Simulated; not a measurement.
# Fe2Sb2, PBE: a self-consistent calculation at fixed positions

Program: an electronic-structure code (development build), plane waves with its own PAW datasets. The cell is a known structure type with other elements put in, at an estimated volume. It was generated, and needn't be a real material.

## Input

Lengths are in Å, energies in eV and positions fractional. Keys for the starting density, mixing and convergence are left out.

```yaml
crystal:
  lattice:
    - [5.58136742, 2.79068371, 2.79068371]
    - [2.79068371, 5.58136742, 2.79068371]
    - [2.79068371, 2.79068371, 5.58136742]
  atoms:
    - { symbol: Fe, position: [0.0, 0.0, 0.0], spin: 4.0 }
    - { symbol: Fe, position: [0.5, 0.5, 0.5], spin: 4.0 }
    - { symbol: Sb, position: [0.25, 0.25, 0.25] }
    - { symbol: Sb, position: [0.75, 0.75, 0.75] }
kpoints:
  mp_grid: { grid: [5, 5, 5], shift: [0.0, 0.0, 0.0] }
magnetization:
  spin_polarized: true
scf:
  occupations: { method: fermi_dirac, width: 0.091 }
hamiltonian:
  pseudopotentials: { kind: paw }
  xc: pbe
basis:
  ecutwfc: 420
```

## Result

- Free energy: -21928.0671 eV per cell, -5482.0168 eV per atom (its zero depends on the PAW datasets)
- Energy extrapolated to zero smearing: -21927.9623 eV per cell
- Valence electrons: 62
- k-points at the start of the run: 19
- Spin: collinear
- Total spin moment of the cell: about 5.5 μB

Electrons near each atom are the smooth valence density's integral over a sphere (radii in Å: Fe 1.40, Sb 1.40). The spheres may overlap, only waves up to 11 Å⁻¹ are summed, and the values aren't ionic charges. The spin moments are the program's own, from other spheres that don't overlap.

| Atom | Electrons | Spin moment, μB |
|---|---|---|
| Fe 1 | 15.24 | 2.80 |
| Fe 2 | 15.24 | 2.80 |
| Sb 3 | 13.10 | -0.05 |
| Sb 4 | 13.10 | -0.05 |

Long-wave Fourier components of the smooth valence density, as its integral over the cell times exp(-iG·r), in electrons:

| h k l | d, Å | Re | Im |
|---|---|---|---|
| 0 1 1 | 3.222 | 4.90 | 0.00 |
| 1 0 1 | 3.222 | 4.90 | 0.00 |
| 1 1 0 | 3.222 | 4.90 | 0.00 |
| 2 2 2 | 3.222 | 4.90 | 0.00 |
| 1 1 2 | 2.791 | 38.3 | 0.00 |
| 2 1 1 | 2.791 | 38.3 | 0.00 |
| 1 2 1 | 2.791 | 38.3 | 0.00 |
| 0 1 -1 | 1.973 | 28.1 | 0.00 |
| 1 0 -1 | 1.973 | 28.1 | 0.00 |
| 1 -1 0 | 1.973 | 28.1 | 0.00 |
| 2 3 3 | 1.973 | 28.1 | 0.00 |
| 3 2 3 | 1.973 | 28.1 | 0.00 |
| 3 3 2 | 1.973 | 28.1 | 0.00 |
| 0 0 2 | 1.683 | 4.67 | 0.00 |

This state isn't known to be the ground state.
